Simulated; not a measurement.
# Tl2Hg, a composed functional: a self-consistent calculation at fixed positions

Program: an electronic-structure code (development build), plane waves with its own PAW datasets. The cell is a crystal's, with a point defect. It was generated, and needn't be a real material.

## Input

Lengths are in Å, energies in eV and positions fractional. Keys for the starting density, mixing and convergence are left out.

```yaml
crystal:
  lattice:
    - [4.855136, -0.015946, -0.075122]
    - [-2.441378, 4.327275, -0.001727]
    - [-0.093944, -0.056733, 6.363535]
  atoms:
    - { symbol: Tl, position: [0.351692, 0.690629, 0.266268] }
    - { symbol: Tl, position: [0.733575, 0.48992, 0.800676] }
    - { symbol: Hg, position: [0.030473, 0.86176, 0.016888] }
kpoints:
  mp_grid: { grid: [4, 4, 3], shift: [0.0, 0.0, 0.5] }
magnetization:
  spin_polarized: false
scf:
  occupations: { method: fermi_dirac, width: 0.0208 }
  lower_state_search: "off"
hamiltonian:
  pseudopotentials: { kind: paw }
  xc: { exchange: { b88: 0.17, rpw86: 0.83 }, correlation: lyp }
basis:
  ecutwfc: 420
```

## Result

- Free energy: -36879.2909 eV per cell, -12293.0970 eV per atom (its zero depends on the PAW datasets)
- Energy extrapolated to zero smearing: -36879.2901 eV per cell
- Valence electrons: 46
- k-points at the start of the run: 26
- Spin: not polarised

Electrons near each atom are the smooth valence density's integral over a sphere (radii in Å: Tl 1.40, Hg 1.40). The spheres may overlap, only waves up to 11 Å⁻¹ are summed, and the values aren't ionic charges.

| Atom | Electrons |
|---|---|
| Tl 1 | 11.23 |
| Tl 2 | 11.66 |
| Hg 3 | 19.03 |

Long-wave Fourier components of the smooth valence density, as its integral over the cell times exp(-iG·r), in electrons:

| h k l | d, Å | Re | Im |
|---|---|---|---|
| 0 0 1 | 6.361 | 20.0 | -2.35 |
| 0 1 0 | 4.319 | -2.51 | 20.0 |
| 1 -1 0 | 4.244 | 3.12 | -15.0 |
| 1 0 0 | 4.219 | 8.80 | -1.20 |
| 0 1 -1 | 3.603 | -2.31 | 15.6 |
| 1 0 -1 | 3.574 | 28.5 | -2.01 |
| 1 -1 -1 | 3.559 | -5.79 | -19.3 |
| 0 1 1 | 3.543 | 16.0 | 4.13 |
| 1 -1 1 | 3.502 | 20.3 | -11.6 |
| 1 0 1 | 3.460 | -0.19 | 2.92 |
| 0 0 2 | 3.180 | -0.18 | 3.05 |
| 1 0 -2 | 2.584 | 17.1 | 1.19 |
| 0 1 -2 | 2.583 | 12.6 | 8.46 |
| 1 -1 -2 | 2.567 | 7.48 | -7.75 |

This state isn't known to be the ground state.
